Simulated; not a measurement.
# O7As2Mg2, a composed functional: a self-consistent calculation at fixed positions

Program: an electronic-structure code (development build), plane waves with its own PAW datasets. The cell is strained, with displaced atoms. It was generated, and needn't be a real material.

## Input

Lengths are in Å, energies in eV and positions fractional. Keys for the starting density, mixing and convergence are left out.

```yaml
crystal:
  lattice:
    - [3.235111, 4.256612, 0.002532]
    - [3.212448, -4.239072, -0.016656]
    - [1.128357, -0.007383, -4.537385]
  atoms:
    - { symbol: O, position: [0.387465, 0.06989, 0.27694] }
    - { symbol: O, position: [0.942069, 0.613122, 0.685763] }
    - { symbol: O, position: [0.604332, 0.939514, 0.700894] }
    - { symbol: O, position: [0.062274, 0.398538, 0.284239] }
    - { symbol: As, position: [0.220987, 0.248003, 0.107978] }
    - { symbol: As, position: [0.776657, 0.758079, 0.905216] }
    - { symbol: O, position: [0.395346, 0.410824, 0.77605] }
    - { symbol: O, position: [0.573133, 0.582926, 0.258056] }
    - { symbol: O, position: [0.004487, 0.012713, 0.014872] }
    - { symbol: Mg, position: [0.31239, 0.693132, 0.499628] }
    - { symbol: Mg, position: [0.695629, 0.316858, 0.515794] }
kpoints:
  mp_grid: { grid: [4, 4, 4], shift: [0.0, 0.0, 0.0] }
magnetization:
  spin_polarized: false
scf:
  occupations: { method: fermi_dirac, width: 0.0888 }
  lower_state_search: "off"
hamiltonian:
  pseudopotentials: { kind: paw }
  xc:
    exchange: { pbe: { weight: 1.0, kappa: 1.229, mu: 0.2271 } }
    correlation: pbe
basis:
  ecutwfc: 420
```

## Result

- Free energy: -17568.4545 eV per cell, -1597.1322 eV per atom (its zero depends on the PAW datasets)
- Energy extrapolated to zero smearing: -17568.4545 eV per cell
- Valence electrons: 92
- k-points at the start of the run: 36
- Spin: not polarised

Electrons near each atom are the smooth valence density's integral over a sphere (radii in Å: O 0.95, As 1.40, Mg 1.40). The spheres may overlap, only waves up to 11 Å⁻¹ are summed, and the values aren't ionic charges.

| Atom | Electrons |
|---|---|
| O 1 | 5.87 |
| O 2 | 5.87 |
| O 3 | 5.77 |
| O 4 | 6.03 |
| As 5 | 17.91 |
| As 6 | 16.02 |
| O 7 | 5.91 |
| O 8 | 5.79 |
| O 9 | 6.02 |
| Mg 10 | 9.86 |
| Mg 11 | 9.70 |

Long-wave Fourier components of the smooth valence density, as the integral over the cell of the density times exp(-iG·r), in electrons:

| h k l | d, Å | Re | Im |
|---|---|---|---|
| 1 0 0 | 5.051 | -4.00 | -1.30 |
| 0 1 0 | 5.021 | -8.00 | -0.45 |
| 0 0 1 | 4.535 | 2.90 | -1.09 |
| 1 -1 0 | 4.248 | 17.0 | 1.28 |
| 1 0 1 | 3.756 | -5.91 | -1.67 |
| 0 1 1 | 3.756 | -6.04 | -1.57 |
| 1 1 0 | 3.127 | -14.3 | -0.11 |
| 1 -1 -1 | 3.107 | 32.0 | 2.59 |
| 1 -1 1 | 3.093 | 35.3 | -0.70 |
| 1 0 -1 | 3.090 | 27.5 | -0.34 |
| 0 1 -1 | 3.076 | 25.6 | -1.39 |
| 1 1 1 | 2.929 | -34.9 | 1.45 |
| 2 -1 0 | 2.586 | 12.1 | -1.25 |
| 1 -2 0 | 2.574 | 5.29 | 0.30 |

This state isn't known to be the ground state.
